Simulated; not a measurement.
# Cr2H2Sr, r2SCANh: a self-consistent calculation at fixed positions

Program: an electronic-structure code (development build), plane waves with its own PAW datasets. The cell is a known structure type with other elements put in, at an estimated volume. It was generated, and needn't be a real material.

## Input

Lengths are in Å, energies in eV and positions fractional. Keys for the starting density, mixing and convergence are left out.

```yaml
crystal:
  lattice:
    - [2.086713, 3.61429, 0.0]
    - [-2.086713, 3.61429, 0.0]
    - [0.0, 0.0, 4.463927]
  atoms:
    - { symbol: Cr, position: [0.3333, 0.3334, 0.4656], spin: 3.0 }
    - { symbol: Cr, position: [0.6667, 0.6666, 0.5344], spin: -3.0 }
    - { symbol: H, position: [0.3333, 0.3334, 0.1067], spin: 0.0 }
    - { symbol: H, position: [0.6667, 0.6666, 0.8933], spin: 0.0 }
    - { symbol: Sr, position: [0.0, 0.0, 0.0], spin: 0.0 }
kpoints:
  mp_grid: { grid: [3, 3, 2], shift: [0, 0, 0] }
magnetization:
  spin_polarized: true
scf:
  occupations: { method: gaussian, width: 0.0137 }
hamiltonian:
  pseudopotentials: { kind: paw }
  xc: r2scanh
basis:
  ecutwfc: 500
```

## Result

The hybrid ran on the mesh above. Its free energy and density were then corrected to a 5×5×4 mesh, by adding the change that an r2SCAN run showed between the two meshes.

- Free energy: -10349.5485 eV per cell, -2069.9097 eV per atom (its zero depends on the PAW datasets)
- Valence electrons: 40
- k-points at the start of the run: 8
- Spin: collinear
- Total spin moment of the cell: about 0.0 μB

Electrons near each atom are the smooth valence density's integral over a sphere (radii in Å: Cr 1.40, H 0.66, Sr 1.40). The spheres may overlap, only waves up to 11 Å⁻¹ are summed, and the values aren't ionic charges. The spin moments are the program's own, from other spheres that don't overlap.

| Atom | Electrons | Spin moment, μB |
|---|---|---|
| Cr 1 | 13.57 | 2.35 |
| Cr 2 | 13.57 | -2.35 |
| H 3 | 0.74 | -0.04 |
| H 4 | 0.74 | 0.04 |
| Sr 5 | 8.15 | 0.00 |

Long-wave Fourier components of the smooth valence density, as its integral over the cell times exp(-iG·r), in electrons:

| h k l | d, Å | Re | Im |
|---|---|---|---|
| 0 0 1 | 4.464 | -14.4 | 0.00 |
| 0 1 0 | 3.614 | -5.62 | 0.00 |
| 1 0 0 | 3.614 | -5.61 | 0.00 |
| 1 1 0 | 3.614 | -5.61 | 0.00 |
| 0 1 1 | 2.809 | 8.29 | 0.00 |
| 0 1 -1 | 2.809 | 16.6 | 0.00 |
| 1 0 1 | 2.809 | 8.27 | 0.00 |
| 1 0 -1 | 2.809 | 16.6 | 0.00 |
| 1 1 1 | 2.809 | 16.6 | 0.00 |
| 1 1 -1 | 2.809 | 8.27 | 0.00 |
| 0 0 2 | 2.232 | 17.0 | 0.00 |
| 1 2 0 | 2.087 | 17.6 | 0.00 |
| 1 -1 0 | 2.087 | 17.6 | 0.00 |
| 2 1 0 | 2.087 | 17.6 | 0.00 |

This state isn't known to be the ground state.
